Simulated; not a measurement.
# Nb4B8Co4, PBE: a self-consistent calculation at fixed positions

Program: an electronic-structure code (development build), plane waves with its own PAW datasets. The cell is strained, with displaced atoms. It was generated, and needn't be a real material.

## Input

Lengths are in Å, energies in eV and positions fractional. Keys for the starting density, mixing and convergence are left out.

```yaml
crystal:
  lattice:
    - [6.266587, -0.111906, 0.06041]
    - [-0.057773, 3.246725, -0.009656]
    - [0.081932, -0.025368, 8.377917]
  atoms:
    - { symbol: Nb, position: [0.139145, 0.243904, 0.134525] }
    - { symbol: Nb, position: [0.367677, 0.749368, 0.632601] }
    - { symbol: Nb, position: [0.634947, 0.236436, 0.376512] }
    - { symbol: Nb, position: [0.87748, 0.729379, 0.862978] }
    - { symbol: B, position: [0.172456, 0.25367, 0.809355] }
    - { symbol: B, position: [0.329158, 0.765008, 0.317891] }
    - { symbol: B, position: [0.684499, 0.24137, 0.690039] }
    - { symbol: B, position: [0.839751, 0.76187, 0.187439] }
    - { symbol: B, position: [0.243795, 0.244037, 0.407003] }
    - { symbol: B, position: [0.255021, 0.772719, 0.908169] }
    - { symbol: B, position: [0.736672, 0.252583, 0.097889] }
    - { symbol: B, position: [0.762674, 0.759467, 0.59647] }
    - { symbol: Co, position: [0.993943, 0.251101, 0.623018] }
    - { symbol: Co, position: [0.494753, 0.76059, 0.118492] }
    - { symbol: Co, position: [0.498907, 0.264436, 0.879506] }
    - { symbol: Co, position: [0.008543, 0.765192, 0.383195] }
kpoints:
  mp_grid: { grid: [3, 6, 2], shift: [0.0, 0.0, 0.0] }
magnetization:
  spin_polarized: false
scf:
  occupations: { method: fermi_dirac }
  lower_state_search: "off"
hamiltonian:
  pseudopotentials: { kind: paw }
  xc: pbe
basis:
  ecutwfc: 420
```

## Result

- Free energy: -39968.6709 eV per cell, -2498.0419 eV per atom (its zero depends on the PAW datasets)
- Energy extrapolated to zero smearing: -39968.4859 eV per cell
- Valence electrons: 144
- k-points at the start of the run: 20
- Spin: not polarised

Electrons near each atom are the smooth valence density's integral over a sphere (radii in Å: Nb 1.40, B 1.15, Co 1.39). The spheres may overlap, only waves up to 11 Å⁻¹ are summed, and the values aren't ionic charges.

| Atom | Electrons |
|---|---|
| Nb 1 | 11.35 |
| Nb 2 | 11.35 |
| Nb 3 | 11.32 |
| Nb 4 | 11.39 |
| B 5 | 3.17 |
| B 6 | 3.18 |
| B 7 | 3.22 |
| B 8 | 3.07 |
| B 9 | 3.06 |
| B 10 | 3.02 |
| B 11 | 2.93 |
| B 12 | 3.08 |
| Co 13 | 17.45 |
| Co 14 | 17.21 |
| Co 15 | 17.24 |
| Co 16 | 17.32 |

Long-wave Fourier components of the smooth valence density, as its integral over the cell times exp(-iG·r), in electrons:

| h k l | d, Å | Re | Im |
|---|---|---|---|
| 0 0 1 | 8.377 | -0.88 | 1.25 |
| 1 0 0 | 6.263 | 0.56 | -1.55 |
| 1 0 1 | 5.063 | -26.3 | -0.43 |
| 1 0 -1 | 4.970 | -23.0 | -1.88 |
| 0 0 2 | 4.188 | -2.16 | -0.04 |
| 1 0 2 | 3.513 | -13.2 | 0.52 |
| 1 0 -2 | 3.451 | 10.2 | -0.11 |
| 0 1 0 | 3.245 | 1.49 | -0.09 |
| 2 0 0 | 3.131 | 39.9 | 1.00 |
| 0 1 -1 | 3.032 | -18.5 | 3.59 |
| 0 1 1 | 3.020 | 14.8 | -3.61 |
| 2 0 1 | 2.952 | -16.1 | 2.36 |
| 1 -1 0 | 2.924 | -1.20 | -0.97 |
| 2 0 -1 | 2.915 | 17.1 | -0.28 |

This state isn't known to be the ground state.
